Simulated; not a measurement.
# Cs2Zr2Cd2S6, r2SCAN: a self-consistent calculation at fixed positions

Program: an electronic-structure code (development build), plane waves with its own PAW datasets. The cell is a known structure type with other elements put in, then strained and with its atoms displaced. It was generated, and needn't be a real material.

## Input

Lengths are in Å, energies in eV and positions fractional. Keys for the starting density, mixing and convergence are left out.

```yaml
crystal:
  lattice:
    - [4.129757, -0.046025, 0.016281]
    - [2.151327, -7.780346, 0.058775]
    - [-0.042686, 0.070681, -11.018759]
  atoms:
    - { symbol: Cs, position: [0.296162, 0.512207, 0.758503] }
    - { symbol: Cs, position: [0.702876, 0.512681, 0.270605] }
    - { symbol: Zr, position: [0.52643, 0.993311, 0.510249] }
    - { symbol: Zr, position: [0.553249, 0.982895, 0.002462] }
    - { symbol: Cd, position: [0.028129, 0.907879, 0.254826] }
    - { symbol: Cd, position: [0.935643, 0.089276, 0.757695] }
    - { symbol: S, position: [0.144043, 0.758599, 0.480597] }
    - { symbol: S, position: [0.80992, 0.259004, 0.958512] }
    - { symbol: S, position: [0.856243, 0.249413, 0.545512] }
    - { symbol: S, position: [0.096821, 0.768287, 0.05738] }
    - { symbol: S, position: [0.429246, 0.111958, 0.222253] }
    - { symbol: S, position: [0.54598, 0.872264, 0.760963] }
kpoints:
  mp_grid: { grid: [5, 3, 2], shift: [0.0, 0.5, 0.0] }
magnetization:
  spin_polarized: false
scf:
  occupations: { method: fermi_dirac }
  lower_state_search: "off"
hamiltonian:
  pseudopotentials: { kind: paw }
  xc: r2scan
basis:
  ecutwfc: 500
```

## Result

- Free energy: -41746.7737 eV per cell, -3478.8978 eV per atom (its zero depends on the PAW datasets)
- Energy extrapolated to zero smearing: -41746.6144 eV per cell
- Valence electrons: 118
- k-points at the start of the run: 16
- Spin: not polarised

Electrons near each atom are the smooth valence density's integral over a sphere (radii in Å: Cs 1.40, Zr 1.40, Cd 1.40, S 1.32). The spheres may overlap, only waves up to 11 Å⁻¹ are summed, and the values aren't ionic charges.

| Atom | Electrons |
|---|---|
| Cs 1 | 6.70 |
| Cs 2 | 6.68 |
| Zr 3 | 9.67 |
| Zr 4 | 9.77 |
| Cd 5 | 18.77 |
| Cd 6 | 18.70 |
| S 7 | 5.26 |
| S 8 | 5.23 |
| S 9 | 5.23 |
| S 10 | 5.40 |
| S 11 | 5.31 |
| S 12 | 5.30 |

Long-wave Fourier components of the smooth valence density, as its integral over the cell times exp(-iG·r), in electrons:

| h k l | d, Å | Re | Im |
|---|---|---|---|
| 0 0 1 | 11.018 | 0.84 | 1.06 |
| 0 1 0 | 7.755 | 45.8 | 3.27 |
| 0 1 -1 | 6.380 | -16.0 | -0.83 |
| 0 1 1 | 6.304 | 19.3 | -0.95 |
| 0 0 2 | 5.509 | -21.1 | 0.28 |
| 0 1 -2 | 4.519 | -6.87 | 1.88 |
| 0 1 2 | 4.464 | -6.15 | -2.45 |
| 1 1 0 | 4.012 | 22.9 | 6.48 |
| 1 0 0 | 3.968 | 14.7 | 8.02 |
| 0 2 0 | 3.878 | 21.9 | 2.80 |
| 1 1 -1 | 3.783 | -5.72 | 0.39 |
| 1 1 1 | 3.757 | 4.30 | 4.51 |
| 1 0 -1 | 3.738 | 5.33 | 3.97 |
| 1 0 1 | 3.729 | -6.30 | 0.10 |

This state isn't known to be the ground state.
